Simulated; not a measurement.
# Sc10Sn6, PBE: a self-consistent calculation at fixed positions

Program: an electronic-structure code (development build), plane waves with its own PAW datasets. The cell is a known structure type with other elements put in, then strained and with its atoms displaced. It was generated, and needn't be a real material.

## Input

Lengths are in Å, energies in eV and positions fractional. Keys for the starting density, mixing and convergence are left out.

```yaml
crystal:
  lattice:
    - [8.031212, 0.063103, -0.050493]
    - [-3.960957, 7.066839, -0.05181]
    - [-0.036184, -0.063762, 6.307726]
  atoms:
    - { symbol: Sc, position: [0.230895, 0.974259, 0.264241] }
    - { symbol: Sc, position: [0.257106, 0.264901, 0.742344] }
    - { symbol: Sc, position: [0.00645, 0.246441, 0.254402] }
    - { symbol: Sc, position: [0.750051, 0.990264, 0.730373] }
    - { symbol: Sc, position: [0.743456, 0.762188, 0.265366] }
    - { symbol: Sc, position: [0.012137, 0.761369, 0.761497] }
    - { symbol: Sc, position: [0.358098, 0.673801, 0.008263] }
    - { symbol: Sc, position: [0.663478, 0.304144, 0.510253] }
    - { symbol: Sc, position: [0.665643, 0.317577, 0.987486] }
    - { symbol: Sc, position: [0.329701, 0.688415, 0.498287] }
    - { symbol: Sn, position: [0.609467, 0.981638, 0.261936] }
    - { symbol: Sn, position: [0.578468, 0.583787, 0.757582] }
    - { symbol: Sn, position: [0.990957, 0.612406, 0.261819] }
    - { symbol: Sn, position: [0.404058, 0.99522, 0.732404] }
    - { symbol: Sn, position: [0.421105, 0.409546, 0.28016] }
    - { symbol: Sn, position: [0.002018, 0.398112, 0.759176] }
kpoints:
  mp_grid: { grid: [3, 3, 3], shift: [0.0, 0.0, 0.0] }
magnetization:
  spin_polarized: false
scf:
  occupations: { method: cold, width: 0.0948 }
  lower_state_search: "off"
hamiltonian:
  pseudopotentials: { kind: paw }
  xc: pbe
basis:
  ecutwfc: 420
```

## Result

- Free energy: -57511.1650 eV per cell, -3594.4478 eV per atom (its zero depends on the PAW datasets)
- Energy extrapolated to zero smearing: -57511.1666 eV per cell
- Valence electrons: 194
- k-points at the start of the run: 14
- Spin: not polarised

Electrons near each atom are the smooth valence density's integral over a sphere (radii in Å: Sc 1.40, Sn 1.40). The spheres may overlap, only waves up to 11 Å⁻¹ are summed, and the values aren't ionic charges.

| Atom | Electrons |
|---|---|
| Sc 1 | 9.51 |
| Sc 2 | 9.57 |
| Sc 3 | 9.42 |
| Sc 4 | 9.51 |
| Sc 5 | 9.68 |
| Sc 6 | 9.44 |
| Sc 7 | 9.65 |
| Sc 8 | 9.68 |
| Sc 9 | 9.58 |
| Sc 10 | 9.73 |
| Sn 11 | 12.68 |
| Sn 12 | 12.57 |
| Sn 13 | 12.54 |
| Sn 14 | 12.64 |
| Sn 15 | 12.51 |
| Sn 16 | 12.55 |

Long-wave Fourier components of the smooth valence density, as the integral over the cell of the density times exp(-iG·r), in electrons:

| h k l | d, Å | Re | Im |
|---|---|---|---|
| 0 1 0 | 7.097 | -11.3 | 3.82 |
| 1 0 0 | 7.035 | -18.0 | 0.92 |
| 1 -1 0 | 6.943 | -14.8 | 3.29 |
| 0 0 1 | 6.306 | -7.20 | 0.91 |
| 0 1 -1 | 4.763 | -9.57 | 2.55 |
| 1 0 -1 | 4.745 | -0.53 | 3.59 |
| 1 -1 1 | 4.668 | 1.83 | -1.54 |
| 1 -1 -1 | 4.668 | 0.85 | 3.08 |
| 0 1 1 | 4.666 | 1.96 | -1.49 |
| 1 0 1 | 4.649 | 4.54 | -0.56 |
| 1 1 0 | 4.104 | -4.64 | 1.45 |
| 1 -2 0 | 4.049 | -13.1 | 1.78 |
| 2 -1 0 | 4.015 | -14.2 | -4.27 |
| 0 2 0 | 3.548 | -3.07 | 8.17 |

This state isn't known to be the ground state.
